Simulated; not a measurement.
# Pd7SbBi8, PBE: a self-consistent calculation at fixed positions

Program: an electronic-structure code (development build), plane waves with its own PAW datasets. The cell is a crystal's, with a point defect. It was generated, and needn't be a real material.

## Input

Lengths are in Å, energies in eV and positions fractional. Keys for the starting density, mixing and convergence are left out.

```yaml
crystal:
  lattice:
    - [4.578662, 3.624331, 0.088156]
    - [4.656833, -3.718825, 0.185737]
    - [-0.33539, 0.144441, -10.593013]
  atoms:
    - { symbol: Pd, position: [0.110654, 0.889813, 0.728496] }
    - { symbol: Pd, position: [0.892522, 0.109374, 0.2138] }
    - { symbol: Pd, position: [0.647085, 0.348053, 0.722168] }
    - { symbol: Pd, position: [0.35609, 0.656174, 0.221543] }
    - { symbol: Pd, position: [0.387241, 0.152193, 0.547461] }
    - { symbol: Pd, position: [0.617281, 0.856369, 0.052779] }
    - { symbol: Sb, position: [0.852442, 0.602976, 0.555057] }
    - { symbol: Pd, position: [0.143196, 0.390107, 0.053467] }
    - { symbol: Bi, position: [0.099293, 0.900829, 0.997353] }
    - { symbol: Bi, position: [0.883838, 0.114602, 0.501845] }
    - { symbol: Bi, position: [0.646005, 0.336933, 0.001731] }
    - { symbol: Bi, position: [0.351288, 0.655091, 0.496689] }
    - { symbol: Bi, position: [0.390422, 0.170144, 0.278394] }
    - { symbol: Bi, position: [0.60502, 0.842352, 0.772194] }
    - { symbol: Bi, position: [0.843876, 0.584748, 0.285748] }
    - { symbol: Bi, position: [0.126375, 0.383553, 0.780403] }
kpoints:
  mp_grid: { grid: [3, 3, 2], shift: [0.0, 0.0, 0.0] }
magnetization:
  spin_polarized: false
scf:
  occupations: { method: fermi_dirac, width: 0.0315 }
  lower_state_search: "off"
hamiltonian:
  pseudopotentials: { kind: paw }
  xc: pbe
basis:
  ecutwfc: 420
```

## Result

- Free energy: -154468.6089 eV per cell, -9654.2881 eV per atom (its zero depends on the PAW datasets)
- Energy extrapolated to zero smearing: -154468.5923 eV per cell
- Valence electrons: 261
- k-points at the start of the run: 10
- Spin: not polarised

Electrons near each atom are the smooth valence density's integral over a sphere (radii in Å: Pd 1.40, Sb 1.40, Bi 1.40). The spheres may overlap, only waves up to 11 Å⁻¹ are summed, and the values aren't ionic charges.

| Atom | Electrons |
|---|---|
| Pd 1 | 17.27 |
| Pd 2 | 17.29 |
| Pd 3 | 17.31 |
| Pd 4 | 17.24 |
| Pd 5 | 17.26 |
| Pd 6 | 17.21 |
| Sb 7 | 13.29 |
| Pd 8 | 17.25 |
| Bi 9 | 12.82 |
| Bi 10 | 12.87 |
| Bi 11 | 12.78 |
| Bi 12 | 12.84 |
| Bi 13 | 12.78 |
| Bi 14 | 12.83 |
| Bi 15 | 12.82 |
| Bi 16 | 12.81 |

Long-wave Fourier components of the smooth valence density, as its integral over the cell times exp(-iG·r), in electrons:

| h k l | d, Å | Re | Im |
|---|---|---|---|
| 0 0 1 | 10.576 | 3.47 | -1.00 |
| 0 1 0 | 5.798 | 2.01 | -6.44 |
| 1 0 0 | 5.689 | -0.59 | -0.01 |
| 0 0 2 | 5.288 | -8.13 | -40.2 |
| 0 1 -1 | 5.215 | -0.13 | 1.00 |
| 1 0 -1 | 5.047 | 7.27 | -1.07 |
| 1 0 1 | 4.974 | 1.99 | 2.40 |
| 0 1 1 | 4.963 | 2.61 | 5.96 |
| 1 1 0 | 4.610 | 7.01 | -2.59 |
| 1 1 -1 | 4.324 | -2.23 | 0.76 |
| 1 1 1 | 4.135 | -0.81 | 1.67 |
| 0 1 -2 | 4.027 | 5.33 | 0.39 |
| 1 0 -2 | 3.907 | -3.57 | -2.72 |
| 1 0 2 | 3.840 | -1.16 | -0.33 |

This state isn't known to be the ground state.
